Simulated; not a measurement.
# Ga2Ru2, r2SCAN: a self-consistent calculation at fixed positions

Program: an electronic-structure code (development build), plane waves with its own PAW datasets. The cell is a slab in vacuum. It was generated, and needn't be a real material.

## Input

Lengths are in Å, energies in eV and positions fractional. Keys for the starting density, mixing and convergence are left out.

```yaml
crystal:
  lattice:
    - [2.987304, 0.0, 0.0]
    - [0.088936, 3.09182, 0.0]
    - [0.0, 0.0, 15.861258]
  atoms:
    - { symbol: Ga, position: [0.008544, 0.002646, 0.04803] }
    - { symbol: Ga, position: [0.002991, 0.974239, 0.231191] }
    - { symbol: Ru, position: [0.472148, 0.50915, 0.141822] }
    - { symbol: Ru, position: [0.461239, 0.478026, 0.327517] }
kpoints:
  mp_grid: { grid: [6, 6, 1], shift: [0.5, 0.5, 0.0] }
magnetization:
  spin_polarized: false
scf:
  occupations: { method: fermi_dirac }
  lower_state_search: "off"
hamiltonian:
  pseudopotentials: { kind: paw }
  xc: r2scan
basis:
  ecutwfc: 500
```

## Result

- Free energy: -19359.9703 eV per cell, -4839.9926 eV per atom (its zero depends on the PAW datasets)
- Energy extrapolated to zero smearing: -19359.8908 eV per cell
- Valence electrons: 58
- k-points at the start of the run: 18
- Spin: not polarised

Electrons near each atom are the smooth valence density's integral over a sphere (radii in Å: Ga 1.40, Ru 1.40). The spheres may overlap, only waves up to 11 Å⁻¹ are summed, and the values aren't ionic charges.

| Atom | Electrons |
|---|---|
| Ga 1 | 12.03 |
| Ga 2 | 12.50 |
| Ru 3 | 15.39 |
| Ru 4 | 14.93 |

Long-wave Fourier components of the smooth valence density, as the integral over the cell of the density times exp(-iG·r), in electrons:

| h k l | d, Å | Re | Im |
|---|---|---|---|
| 0 0 1 | 15.861 | 16.2 | -42.6 |
| 0 0 2 | 7.931 | -13.3 | -12.0 |
| 0 0 3 | 5.287 | 4.38 | -2.84 |
| 0 0 4 | 3.965 | -2.27 | -11.2 |
| 0 0 5 | 3.172 | -3.54 | 0.42 |
| 0 1 0 | 3.092 | -1.42 | 0.58 |
| 0 1 1 | 3.035 | 8.69 | 5.44 |
| 0 1 -1 | 3.035 | 7.30 | -3.43 |
| 1 0 0 | 2.986 | -0.72 | -4.69 |
| 1 0 1 | 2.934 | 4.22 | 3.28 |
| 1 0 -1 | 2.934 | 11.5 | -4.25 |
| 0 1 2 | 2.881 | 7.75 | -6.43 |
| 0 1 -2 | 2.881 | 4.08 | 4.62 |
| 1 0 2 | 2.795 | 5.38 | -4.09 |

This state isn't known to be the ground state.
